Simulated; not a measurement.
# NaBr6YCs2Cl, PBE: a self-consistent calculation at fixed positions

Program: an electronic-structure code (development build), plane waves with its own PAW datasets. The cell is a crystal's, with a point defect. It was generated, and needn't be a real material.

## Input

Lengths are in Å, energies in eV and positions fractional. Keys for the starting density, mixing and convergence are left out.

```yaml
crystal:
  lattice:
    - [-0.014881, 6.284068, 6.247447]
    - [5.782449, 0.108838, 6.123728]
    - [5.589481, 5.967381, 0.301806]
  atoms:
    - { symbol: Na, position: [0.487286, 0.488364, 0.519749] }
    - { symbol: Br, position: [0.742637, 0.233279, 0.257068] }
    - { symbol: Br, position: [0.24394, 0.752415, 0.253544] }
    - { symbol: Br, position: [0.241928, 0.752497, 0.744532] }
    - { symbol: Br, position: [0.732345, 0.245761, 0.769067] }
    - { symbol: Br, position: [0.251436, 0.240484, 0.764896] }
    - { symbol: Br, position: [0.737166, 0.751401, 0.256086] }
    - { symbol: "Y", position: [0.005281, 0.991719, 0.001786] }
    - { symbol: Cs, position: [0.250323, 0.256105, 0.242422] }
    - { symbol: Cs, position: [0.742424, 0.747275, 0.757449] }
    - { symbol: Cl, position: [0.3214, 0.691801, 0.986036] }
kpoints:
  mp_grid: { grid: [3, 3, 3], shift: [0.0, 0.0, 0.0] }
magnetization:
  spin_polarized: true
scf:
  occupations: { method: fermi_dirac }
hamiltonian:
  pseudopotentials: { kind: paw }
  xc: pbe
total_charge: -1
basis:
  ecutwfc: 420
```

## Result

- Free energy: -34463.1839 eV per cell, -3133.0167 eV per atom (its zero depends on the PAW datasets)
- Energy extrapolated to zero smearing: -34463.1213 eV per cell
- Valence electrons: 88
- k-points at the start of the run: 14
- Spin: collinear
- Total spin moment of the cell: about 0.6 μB

Electrons near each atom are the smooth valence density's integral over a sphere (radii in Å: Na 1.40, Br 1.40, Y 1.40, Cs 1.40, Cl 1.28). The spheres may overlap, only waves up to 11 Å⁻¹ are summed, and the values aren't ionic charges. The spin moments are the program's own, from other spheres that don't overlap.

| Atom | Electrons | Spin moment, μB |
|---|---|---|
| Na 1 | 8.24 | 0.00 |
| Br 2 | 6.12 | 0.00 |
| Br 3 | 6.34 | 0.00 |
| Br 4 | 6.35 | 0.00 |
| Br 5 | 6.09 | 0.00 |
| Br 6 | 6.10 | 0.00 |
| Br 7 | 6.08 | 0.00 |
| Y 8 | 8.87 | 0.24 |
| Cs 9 | 6.68 | 0.00 |
| Cs 10 | 6.69 | 0.00 |
| Cl 11 | 6.67 | 0.00 |

Long-wave Fourier components of the smooth valence density, as its integral over the cell times exp(-iG·r), in electrons:

| h k l | d, Å | Re | Im |
|---|---|---|---|
| 1 0 0 | 7.002 | -2.97 | -6.53 |
| 1 1 1 | 6.980 | 6.73 | -0.09 |
| 0 1 0 | 6.835 | -0.22 | 5.66 |
| 0 0 1 | 6.535 | 7.88 | 1.40 |
| 1 0 1 | 6.057 | 12.9 | -6.37 |
| 1 1 0 | 6.021 | 20.9 | 2.04 |
| 0 1 1 | 5.689 | 12.4 | 3.52 |
| 2 1 1 | 4.431 | 13.2 | -3.34 |
| 1 -1 0 | 4.225 | 11.8 | 2.68 |
| 1 2 1 | 4.203 | 13.3 | 4.43 |
| 0 1 -1 | 4.126 | 13.4 | 5.32 |
| 1 1 2 | 4.072 | 19.8 | -0.96 |
| 1 0 -1 | 4.070 | 12.0 | -2.60 |
| 2 0 1 | 3.730 | -4.07 | 2.56 |

This state isn't known to be the ground state.
